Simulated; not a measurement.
# GeBaAg2Se4S, LDA: a self-consistent calculation at fixed positions

Program: an electronic-structure code (development build), plane waves with its own PAW datasets. The cell is a crystal's, with a point defect. It was generated, and needn't be a real material.

## Input

Lengths are in Å, energies in eV and positions fractional. Keys for the starting density, mixing and convergence are left out.

```yaml
crystal:
  lattice:
    - [-3.628184, 3.552441, 4.107461]
    - [3.555153, -3.93926, 4.385423]
    - [3.499773, 3.814474, -4.447879]
  atoms:
    - { symbol: Ge, position: [0.509146, 0.510596, 0.013756] }
    - { symbol: Ba, position: [0.001617, 0.998652, 0.000156] }
    - { symbol: Ag, position: [0.70969, 0.203576, 0.504527] }
    - { symbol: Ag, position: [0.273828, 0.793842, 0.485189] }
    - { symbol: Se, position: [0.829831, 0.83126, 0.383415] }
    - { symbol: Se, position: [0.470914, 0.481571, 0.614881] }
    - { symbol: Se, position: [0.156338, 0.531308, 0.006958] }
    - { symbol: Se, position: [0.533392, 0.127665, 0.990047] }
    - { symbol: S, position: [0.68102, 0.540861, 0.412168] }
kpoints:
  mp_grid: { grid: [4, 4, 4], shift: [0.0, 0.0, 0.5] }
magnetization:
  spin_polarized: false
scf:
  occupations: { method: fermi_dirac }
  lower_state_search: "off"
hamiltonian:
  pseudopotentials: { kind: paw }
  xc: lda
total_charge: 1
basis:
  ecutwfc: 420
```

## Result

- Free energy: -47324.9534 eV per cell, -5258.3282 eV per atom (its zero depends on the PAW datasets)
- Energy extrapolated to zero smearing: -47324.9063 eV per cell
- Valence electrons: 131
- k-points at the start of the run: 32
- Spin: not polarised

Electrons near each atom are the smooth valence density's integral over a sphere (radii in Å: Ge 1.40, Ba 1.40, Ag 1.40, Se 1.40, S 1.32). The spheres may overlap, only waves up to 11 Å⁻¹ are summed, and the values aren't ionic charges.

| Atom | Electrons |
|---|---|
| Ge 1 | 13.39 |
| Ba 2 | 7.30 |
| Ag 3 | 17.92 |
| Ag 4 | 17.99 |
| Se 5 | 15.41 |
| Se 6 | 14.98 |
| Se 7 | 15.02 |
| Se 8 | 14.96 |
| S 9 | 5.52 |

Long-wave Fourier components of the smooth valence density, as its integral over the cell times exp(-iG·r), in electrons:

| h k l | d, Å | Re | Im |
|---|---|---|---|
| 0 1 -1 | 5.817 | -22.0 | -6.02 |
| 1 0 -1 | 5.471 | -6.97 | -5.99 |
| 0 1 0 | 5.365 | -11.7 | 5.31 |
| 1 0 0 | 5.309 | -26.8 | 5.26 |
| 1 -1 0 | 5.180 | -4.94 | -1.74 |
| 0 0 1 | 4.995 | -10.8 | -4.10 |
| 1 1 -1 | 4.232 | -28.4 | 1.89 |
| 1 -1 1 | 3.670 | 3.82 | 3.14 |
| 1 -1 -1 | 3.525 | 5.79 | 5.89 |
| 0 2 -1 | 3.361 | 35.7 | -34.6 |
| 1 1 -2 | 3.359 | 31.1 | 38.0 |
| 2 0 -1 | 3.199 | 38.8 | -34.8 |
| 1 -2 1 | 3.158 | 12.6 | -21.5 |
| 1 1 0 | 3.113 | 31.1 | 29.8 |

This state isn't known to be the ground state.
